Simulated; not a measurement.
# Si2Os2Nd, PBE +U: a self-consistent calculation at fixed positions

Program: an electronic-structure code (development build), plane waves with its own PAW datasets. The cell is strained, with displaced atoms. It was generated, and needn't be a real material.

## Input

Lengths are in Å, energies in eV and positions fractional. Keys for the starting density, mixing and convergence are left out.

```yaml
crystal:
  lattice:
    - [0.013786, 3.99099, -0.027041]
    - [4.125775, 0.013786, 0.007739]
    - [2.060599, 2.034467, -4.868812]
  atoms:
    - { symbol: Si, position: [0.396083, 0.412232, 0.243206], spin: 0.0 }
    - { symbol: Si, position: [0.643948, 0.613675, 0.750661], spin: 0.0 }
    - { symbol: Os, position: [0.689971, 0.218517, 0.534375], spin: 2.0 }
    - { symbol: Os, position: [0.269688, 0.779165, 0.506802], spin: 2.0 }
    - { symbol: Nd, position: [0.99537, 0.009379, 0.000572], spin: 3.0 }
kpoints:
  mp_grid: { grid: [5, 5, 4], shift: [0.5, 0.0, 0.5] }
magnetization:
  spin_polarized: true
scf:
  occupations: { method: fermi_dirac }
hamiltonian:
  pseudopotentials: { kind: paw }
  xc: pbe
  hubbard:
    projectors: atomic
    sites: [{ species: Nd, l: f, u: 2.83, j: 0.74 }]
basis:
  ecutwfc: 420
```

## Result

- Free energy: -31374.3734 eV per cell, -6274.8747 eV per atom (its zero depends on the PAW datasets)
- Energy extrapolated to zero smearing: -31374.3284 eV per cell
- Valence electrons: 54
- k-points at the start of the run: 50
- Spin: collinear
- Total spin moment of the cell: about 3.0 μB

Electrons near each atom are the smooth valence density's integral over a sphere (radii in Å: Si 1.40, Os 1.40, Nd 1.40). The spheres may overlap, only waves up to 11 Å⁻¹ are summed, and the values aren't ionic charges. The spin moments are the program's own, from other spheres that don't overlap.

| Atom | Electrons | Spin moment, μB |
|---|---|---|
| Si 1 | 4.13 | 0.00 |
| Si 2 | 4.47 | 0.00 |
| Os 3 | 15.35 | -0.02 |
| Os 4 | 15.32 | -0.02 |
| Nd 5 | 11.65 | 2.95 |

Eigenvalues of the Hubbard occupation matrices (spin up; spin down):

- Nd 5 4f: 0.02 0.02 0.03 0.04 0.99 0.99 1.00; 0.01 0.01 0.02 0.02 0.02 0.03 0.03

Long-wave Fourier components of the smooth valence density, as its integral over the cell times exp(-iG·r), in electrons:

| h k l | d, Å | Re | Im |
|---|---|---|---|
| 0 0 1 | 4.859 | -15.0 | 3.28 |
| 0 1 0 | 3.803 | 9.71 | -0.22 |
| 0 1 1 | 3.792 | 3.91 | -0.11 |
| 1 0 1 | 3.709 | 9.31 | 0.47 |
| 1 0 0 | 3.674 | 0.34 | -0.13 |
| 1 1 1 | 2.878 | -8.30 | -0.69 |
| 1 -1 0 | 2.859 | -9.21 | -1.65 |
| 0 1 -1 | 2.553 | 1.79 | -0.92 |
| 0 1 2 | 2.543 | 6.35 | -0.47 |
| 1 0 2 | 2.532 | 4.74 | 0.18 |
| 1 0 -1 | 2.499 | 10.4 | 1.29 |
| 1 1 2 | 2.484 | 18.6 | -1.86 |
| 1 -1 1 | 2.477 | 19.4 | 0.28 |
| 1 1 0 | 2.469 | 17.9 | 1.57 |

This state isn't known to be the ground state. An open f shell has many self-consistent states, and a run often ends in a higher one.
